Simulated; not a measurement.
# O6Ti2B2, LDA: a self-consistent calculation at fixed positions

Program: an electronic-structure code (development build), plane waves with its own PAW datasets. The cell is strained, with displaced atoms. It was generated, and needn't be a real material.

## Input

Lengths are in Å, energies in eV and positions fractional. Keys for the starting density, mixing and convergence are left out.

```yaml
crystal:
  lattice:
    - [2.278022, 4.020063, 0.031061]
    - [-2.467136, 4.129248, -0.052745]
    - [0.15242, -2.729786, 5.079273]
  atoms:
    - { symbol: O, position: [0.955823, 0.228201, 0.743121] }
    - { symbol: O, position: [0.553409, 0.932912, 0.738169] }
    - { symbol: O, position: [0.248852, 0.564515, 0.749585] }
    - { symbol: O, position: [0.04126, 0.750586, 0.25039] }
    - { symbol: O, position: [0.460941, 0.025635, 0.22601] }
    - { symbol: O, position: [0.75193, 0.466199, 0.245044] }
    - { symbol: Ti, position: [0.988765, 0.023794, 0.004256] }
    - { symbol: Ti, position: [0.50812, 0.512086, 0.495839] }
    - { symbol: B, position: [0.241429, 0.235853, 0.744698] }
    - { symbol: B, position: [0.758945, 0.754796, 0.26608] }
kpoints:
  mp_grid: { grid: [5, 5, 4], shift: [0.5, 0.0, 0.0] }
magnetization:
  spin_polarized: true
scf:
  occupations: { method: fermi_dirac }
hamiltonian:
  pseudopotentials: { kind: paw }
  xc: lda
basis:
  ecutwfc: 420
```

## Result

- Free energy: -8542.0911 eV per cell, -854.2091 eV per atom (its zero depends on the PAW datasets)
- Energy extrapolated to zero smearing: -8541.9909 eV per cell
- Valence electrons: 66
- k-points at the start of the run: 51
- Spin: collinear
- Total spin moment of the cell: about 2.0 μB

Electrons near each atom are the smooth valence density's integral over a sphere (radii in Å: O 0.95, Ti 1.40, B 1.15). The spheres may overlap, only waves up to 11 Å⁻¹ are summed, and the values aren't ionic charges. The spin moments are the program's own, from other spheres that don't overlap.

| Atom | Electrons | Spin moment, μB |
|---|---|---|
| O 1 | 5.89 | -0.01 |
| O 2 | 5.82 | -0.01 |
| O 3 | 5.70 | -0.02 |
| O 4 | 5.89 | -0.01 |
| O 5 | 5.86 | -0.01 |
| O 6 | 5.92 | -0.01 |
| Ti 7 | 11.23 | 0.68 |
| Ti 8 | 11.20 | 0.70 |
| B 9 | 4.52 | 0.01 |
| B 10 | 5.62 | 0.01 |

Long-wave Fourier components of the smooth valence density, as its integral over the cell times exp(-iG·r), in electrons:

| h k l | d, Å | Re | Im |
|---|---|---|---|
| 0 0 1 | 5.070 | 0.06 | -0.50 |
| 0 1 0 | 3.997 | 0.84 | 1.73 |
| 1 1 -1 | 3.937 | -0.44 | -0.88 |
| 1 0 0 | 3.910 | 0.33 | 1.56 |
| 0 1 -1 | 3.716 | 9.58 | -2.75 |
| 1 1 0 | 3.583 | 9.59 | -2.64 |
| 1 0 -1 | 3.511 | 8.15 | -0.14 |
| 1 0 1 | 2.800 | 19.0 | -0.04 |
| 1 1 -2 | 2.784 | 19.2 | -2.18 |
| 0 1 1 | 2.768 | 19.1 | -1.07 |
| 0 0 2 | 2.535 | -12.7 | -2.25 |
| 0 1 -2 | 2.499 | 0.09 | -0.08 |
| 1 1 1 | 2.432 | -0.10 | 1.21 |
| 1 2 -1 | 2.404 | 1.74 | -1.72 |

This state isn't known to be the ground state.
